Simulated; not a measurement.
# In4Zn2S8, PBE: a self-consistent calculation at fixed positions

Program: an electronic-structure code (development build), plane waves with its own PAW datasets. The cell is strained, with displaced atoms. It was generated, and needn't be a real material.

## Input

Lengths are in Å, energies in eV and positions fractional. Keys for the starting density, mixing and convergence are left out.

```yaml
crystal:
  lattice:
    - [3.860197, -0.038728, -0.087285]
    - [-1.963638, 3.575117, -0.003187]
    - [-0.55953, -0.346632, 24.226081]
  atoms:
    - { symbol: In, position: [0.337162, 0.662829, 0.095043] }
    - { symbol: In, position: [0.666727, 0.328664, 0.596054] }
    - { symbol: Zn, position: [0.017948, 0.935155, 0.407987] }
    - { symbol: Zn, position: [0.95287, 0.00871, 0.905035] }
    - { symbol: In, position: [0.729563, 0.334434, 0.258371] }
    - { symbol: In, position: [0.381431, 0.659229, 0.761805] }
    - { symbol: S, position: [0.682647, 0.317984, 0.428873] }
    - { symbol: S, position: [0.303524, 0.725457, 0.936969] }
    - { symbol: S, position: [0.034425, 0.991525, 0.058266] }
    - { symbol: S, position: [0.034021, 0.002916, 0.56277] }
    - { symbol: S, position: [0.332769, 0.634961, 0.188038] }
    - { symbol: S, position: [0.600696, 0.320249, 0.685584] }
    - { symbol: S, position: [0.93747, 0.964171, 0.312772] }
    - { symbol: S, position: [0.007645, 0.048732, 0.802753] }
kpoints:
  mp_grid: { grid: [5, 5, 1], shift: [0.5, 0.0, 0.0] }
magnetization:
  spin_polarized: false
scf:
  occupations: { method: fermi_dirac }
  lower_state_search: "off"
hamiltonian:
  pseudopotentials: { kind: paw }
  xc: pbe
basis:
  ecutwfc: 420
```

## Result

- Free energy: -36251.0171 eV per cell, -2589.3584 eV per atom (its zero depends on the PAW datasets)
- Energy extrapolated to zero smearing: -36251.0036 eV per cell
- Valence electrons: 124
- k-points at the start of the run: 13
- Spin: not polarised

Electrons near each atom are the smooth valence density's integral over a sphere (radii in Å: In 1.40, Zn 1.40, S 1.32). The spheres may overlap, only waves up to 11 Å⁻¹ are summed, and the values aren't ionic charges.

| Atom | Electrons |
|---|---|
| In 1 | 11.69 |
| In 2 | 11.82 |
| Zn 3 | 11.40 |
| Zn 4 | 11.23 |
| In 5 | 11.32 |
| In 6 | 11.44 |
| S 7 | 5.35 |
| S 8 | 5.29 |
| S 9 | 5.39 |
| S 10 | 5.46 |
| S 11 | 5.39 |
| S 12 | 5.44 |
| S 13 | 5.36 |
| S 14 | 5.45 |

Long-wave Fourier components of the smooth valence density, as its integral over the cell times exp(-iG·r), in electrons:

| h k l | d, Å | Re | Im |
|---|---|---|---|
| 0 0 1 | 24.200 | -0.05 | 0.20 |
| 0 0 2 | 12.100 | -7.24 | 1.63 |
| 0 0 3 | 8.067 | 0.70 | -0.72 |
| 0 0 4 | 6.050 | -9.70 | -4.42 |
| 0 0 5 | 4.840 | 2.75 | -0.18 |
| 0 0 6 | 4.033 | -52.6 | 7.37 |
| 0 1 0 | 3.554 | 7.81 | 2.26 |
| 0 1 -1 | 3.531 | 0.03 | 15.7 |
| 0 1 1 | 3.502 | 0.79 | 18.9 |
| 0 0 7 | 3.457 | -1.49 | -0.46 |
| 0 1 -2 | 3.436 | 17.1 | -20.7 |
| 1 -1 0 | 3.419 | 5.96 | 0.83 |
| 1 -1 -1 | 3.398 | 5.46 | 19.4 |
| 0 1 2 | 3.384 | 9.88 | 25.4 |

This state isn't known to be the ground state.
